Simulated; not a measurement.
# LuN, PBE: a self-consistent calculation at fixed positions

Program: an electronic-structure code (development build), plane waves with its own PAW datasets. The cell is a known structure type with other elements put in, at an estimated volume. It was generated, and needn't be a real material.

## Input

Lengths are in Å, energies in eV and positions fractional. Keys for the starting density, mixing and convergence are left out.

```yaml
crystal:
  lattice:
    - [3.347913, 0.0, 0.0]
    - [0.0, 3.347913, 0.0]
    - [0.0, 0.0, 3.347913]
  atoms:
    - { symbol: Lu, position: [0.5, 0.5, 0.5] }
    - { symbol: "N", position: [0.0, 0.0, 0.0] }
kpoints:
  mp_grid: { grid: [5, 5, 5], shift: [0.5, 0.5, 0.5] }
magnetization:
  spin_polarized: false
scf:
  occupations: { method: fermi_dirac }
  lower_state_search: "off"
hamiltonian:
  pseudopotentials: { kind: paw }
  xc: pbe
basis:
  ecutwfc: 420
```

## Result

- Free energy: -15116.4421 eV per cell, -7558.2210 eV per atom (its zero depends on the PAW datasets)
- Energy extrapolated to zero smearing: -15116.4394 eV per cell
- Valence electrons: 30
- k-points at the start of the run: 10
- Spin: not polarised

Electrons near each atom are the smooth valence density's integral over a sphere (radii in Å: Lu 1.40, N 1.02). The spheres may overlap, only waves up to 11 Å⁻¹ are summed, and the values aren't ionic charges.

| Atom | Electrons |
|---|---|
| Lu 1 | 22.60 |
| N 2 | 4.48 |

Long-wave Fourier components of the smooth valence density, as its integral over the cell times exp(-iG·r), in electrons:

| h k l | d, Å | Re | Im |
|---|---|---|---|
| 0 0 1 | 3.348 | -14.3 | 0.00 |
| 0 1 0 | 3.348 | -14.3 | 0.00 |
| 1 0 0 | 3.348 | -14.3 | 0.00 |
| 0 1 1 | 2.367 | 17.2 | 0.00 |
| 0 1 -1 | 2.367 | 17.2 | 0.00 |
| 1 0 1 | 2.367 | 17.2 | 0.00 |
| 1 0 -1 | 2.367 | 17.2 | 0.00 |
| 1 1 0 | 2.367 | 17.2 | 0.00 |
| 1 -1 0 | 2.367 | 17.2 | 0.00 |
| 1 1 1 | 1.933 | -10.5 | 0.00 |
| 1 1 -1 | 1.933 | -10.5 | 0.00 |
| 1 -1 1 | 1.933 | -10.5 | 0.00 |
| 1 -1 -1 | 1.933 | -10.5 | 0.00 |
| 0 0 2 | 1.674 | 11.4 | 0.00 |

This state isn't known to be the ground state.
